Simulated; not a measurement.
# PNd, PBE: a self-consistent calculation at fixed positions

Program: an electronic-structure code (development build), plane waves with its own PAW datasets. The cell is a known structure type with other elements put in, then strained and with its atoms displaced. It was generated, and needn't be a real material.

## Input

Lengths are in Å, energies in eV and positions fractional. Keys for the starting density, mixing and convergence are left out.

```yaml
crystal:
  lattice:
    - [0.079873, 3.052963, 2.806914]
    - [2.996469, -0.026593, 2.91338]
    - [2.968014, 3.130974, 0.001862]
  atoms:
    - { symbol: P, position: [0.013742, 0.978768, 0.006759] }
    - { symbol: Nd, position: [0.498302, 0.492516, 0.496511] }
kpoints:
  mp_grid: { grid: [5, 5, 5], shift: [0.0, 0.0, 0.5] }
magnetization:
  spin_polarized: false
scf:
  occupations: { method: fermi_dirac }
  lower_state_search: "off"
hamiltonian:
  pseudopotentials: { kind: paw }
  xc: pbe
basis:
  ecutwfc: 420
```

## Result

- Free energy: -8088.0059 eV per cell, -4044.0029 eV per atom (its zero depends on the PAW datasets)
- Energy extrapolated to zero smearing: -8087.6944 eV per cell
- Valence electrons: 19
- k-points at the start of the run: 63
- Spin: not polarised

Electrons near each atom are the smooth valence density's integral over a sphere (radii in Å: P 1.39, Nd 1.40). The spheres may overlap, only waves up to 11 Å⁻¹ are summed, and the values aren't ionic charges.

| Atom | Electrons |
|---|---|
| P 1 | 4.51 |
| Nd 2 | 11.47 |

Long-wave Fourier components of the smooth valence density, as the integral over the cell of the density times exp(-iG·r), in electrons:

| h k l | d, Å | Re | Im |
|---|---|---|---|
| 0 1 0 | 3.487 | -5.28 | -0.03 |
| 1 1 1 | 3.445 | -5.20 | -0.60 |
| 0 0 1 | 3.435 | -5.21 | -0.27 |
| 1 0 0 | 3.319 | -5.11 | -0.28 |
| 1 0 1 | 3.103 | 8.78 | -0.04 |
| 0 1 1 | 2.940 | 8.04 | 0.59 |
| 1 1 0 | 2.856 | 7.66 | 0.42 |
| 1 1 2 | 2.154 | 4.27 | 0.37 |
| 0 1 -1 | 2.140 | 4.18 | 0.17 |
| 1 -1 0 | 2.115 | 4.08 | -0.23 |
| 1 2 1 | 2.089 | 3.86 | 0.50 |
| 2 1 1 | 2.065 | 3.79 | 0.28 |
| 1 0 -1 | 2.011 | 3.48 | -0.05 |
| 1 0 2 | 1.869 | -2.54 | -0.16 |

This state isn't known to be the ground state. Spin polarisation was switched off, and a magnetic state may lie much lower.
